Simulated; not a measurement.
# In2V2O8, r2SCAN: a self-consistent calculation at fixed positions

Program: an electronic-structure code (development build), plane waves with its own PAW datasets. The cell is disordered. It was generated, and needn't be a real material.

## Input

Lengths are in Å, energies in eV and positions fractional. Keys for the starting density, mixing and convergence are left out.

```yaml
crystal:
  lattice:
    - [5.000356, -0.840235, -0.490936]
    - [-1.188528, 5.160207, 0.235695]
    - [0.01995, 0.281346, 5.757512]
  atoms:
    - { symbol: In, position: [0.264234, 0.518983, 0.727252] }
    - { symbol: In, position: [0.913361, 0.379591, 0.364872] }
    - { symbol: V, position: [0.853227, 0.785834, 0.66787] }
    - { symbol: V, position: [0.45439, 0.231153, 0.069422] }
    - { symbol: O, position: [0.9892, 0.042503, 0.193573] }
    - { symbol: O, position: [0.904289, 0.250526, 0.956444] }
    - { symbol: O, position: [0.313484, 0.167933, 0.542993] }
    - { symbol: O, position: [0.38173, 0.748109, 0.069147] }
    - { symbol: O, position: [0.637706, 0.923153, 0.298421] }
    - { symbol: O, position: [0.530982, 0.557937, 0.351368] }
    - { symbol: O, position: [0.188225, 0.829462, 0.283812] }
    - { symbol: O, position: [0.339519, 0.942695, 0.78251] }
kpoints:
  mp_grid: { grid: [4, 4, 3], shift: [0.0, 0.0, 0.5] }
magnetization:
  spin_polarized: false
scf:
  occupations: { method: fermi_dirac, width: 0.06 }
  lower_state_search: "off"
hamiltonian:
  pseudopotentials: { kind: paw }
  xc: r2scan
basis:
  ecutwfc: 500
```

## Result

- Free energy: -21577.5137 eV per cell, -1798.1261 eV per atom (its zero depends on the PAW datasets)
- Energy extrapolated to zero smearing: -21577.4374 eV per cell
- Valence electrons: 100
- k-points at the start of the run: 26
- Spin: not polarised

Electrons near each atom are the smooth valence density's integral over a sphere (radii in Å: In 1.40, V 1.40, O 0.95). The spheres may overlap, only waves up to 11 Å⁻¹ are summed, and the values aren't ionic charges.

| Atom | Electrons |
|---|---|
| In 1 | 11.66 |
| In 2 | 11.50 |
| V 3 | 11.55 |
| V 4 | 11.73 |
| O 5 | 5.43 |
| O 6 | 5.49 |
| O 7 | 5.44 |
| O 8 | 5.45 |
| O 9 | 5.44 |
| O 10 | 5.47 |
| O 11 | 5.44 |
| O 12 | 5.51 |

Long-wave Fourier components of the smooth valence density, as the integral over the cell of the density times exp(-iG·r), in electrons:

| h k l | d, Å | Re | Im |
|---|---|---|---|
| 0 0 1 | 5.726 | -2.21 | -6.52 |
| 0 1 0 | 4.884 | 0.89 | -1.22 |
| 1 0 0 | 4.689 | -1.83 | -8.81 |
| 1 -1 0 | 4.292 | -0.69 | 1.94 |
| 0 1 1 | 3.825 | -1.53 | -12.7 |
| 1 0 -1 | 3.763 | -16.7 | -7.50 |
| 1 -1 -1 | 3.643 | -5.98 | -5.34 |
| 0 1 -1 | 3.616 | 14.3 | -3.40 |
| 1 0 1 | 3.507 | -0.90 | -2.71 |
| 1 -1 1 | 3.258 | -6.83 | 6.77 |
| 1 1 0 | 2.881 | -0.48 | 0.38 |
| 0 0 2 | 2.863 | -12.2 | -3.87 |
| 1 -2 0 | 2.609 | 7.37 | -14.5 |
| 1 1 -1 | 2.584 | 19.4 | 10.3 |

This state isn't known to be the ground state.
